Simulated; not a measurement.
# H4Cr2Ru, PBE: a self-consistent calculation at fixed positions

Program: an electronic-structure code (development build), plane waves with its own PAW datasets. The cell is a crystal's, with a point defect. It was generated, and needn't be a real material.

## Input

Lengths are in Å, energies in eV and positions fractional. Keys for the starting density, mixing and convergence are left out.

```yaml
crystal:
  lattice:
    - [-2.048303, 0.031063, 2.071533]
    - [2.056233, -0.022867, 2.079463]
    - [-0.05393, 4.203, 0.008196]
  atoms:
    - { symbol: H, position: [0.036257, 0.475515, 0.26861] }
    - { symbol: H, position: [0.52517, 0.996873, 0.760261] }
    - { symbol: H, position: [0.009399, 0.474096, 0.775144] }
    - { symbol: H, position: [0.522549, 0.01991, 0.256881] }
    - { symbol: Cr, position: [0.010276, 0.047621, 0.010147] }
    - { symbol: Cr, position: [0.462263, 0.556463, 0.506947] }
    - { symbol: Ru, position: [0.987527, 0.993911, 0.481528] }
kpoints:
  mp_grid: { grid: [6, 6, 4], shift: [0.5, 0.5, 0.0] }
magnetization:
  spin_polarized: false
scf:
  occupations: { method: fermi_dirac }
  lower_state_search: "off"
hamiltonian:
  pseudopotentials: { kind: paw }
  xc: pbe
basis:
  ecutwfc: 420
```

## Result

- Free energy: -12682.7059 eV per cell, -1811.8151 eV per atom (its zero depends on the PAW datasets)
- Energy extrapolated to zero smearing: -12682.6403 eV per cell
- Valence electrons: 48
- k-points at the start of the run: 72
- Spin: not polarised

Electrons near each atom are the smooth valence density's integral over a sphere (radii in Å: H 0.66, Cr 1.40, Ru 1.40). The spheres may overlap, only waves up to 11 Å⁻¹ are summed, and the values aren't ionic charges.

| Atom | Electrons |
|---|---|
| H 1 | 0.93 |
| H 2 | 0.84 |
| H 3 | 0.84 |
| H 4 | 0.90 |
| Cr 5 | 15.36 |
| Cr 6 | 17.02 |
| Ru 7 | 18.40 |

Long-wave Fourier components of the smooth valence density, as its integral over the cell times exp(-iG·r), in electrons:

| h k l | d, Å | Re | Im |
|---|---|---|---|
| 0 0 1 | 4.202 | -12.1 | -1.65 |
| 0 1 0 | 2.924 | 9.64 | 0.60 |
| 1 0 0 | 2.913 | 9.67 | -2.08 |
| 0 1 -1 | 2.418 | 7.86 | -3.82 |
| 1 0 1 | 2.418 | 8.24 | -0.94 |
| 0 1 1 | 2.383 | 7.17 | -7.19 |
| 1 0 -1 | 2.370 | 8.10 | 2.55 |
| 0 0 2 | 2.101 | 18.4 | 0.34 |
| 1 1 0 | 2.075 | 17.8 | -2.42 |
| 1 -1 0 | 2.052 | 16.7 | 6.14 |
| 1 1 1 | 1.864 | -5.36 | -2.80 |
| 1 -1 1 | 1.863 | -4.29 | -2.99 |
| 1 1 -1 | 1.858 | -5.52 | -1.36 |
| 1 -1 -1 | 1.825 | -4.02 | -1.40 |

This state isn't known to be the ground state.
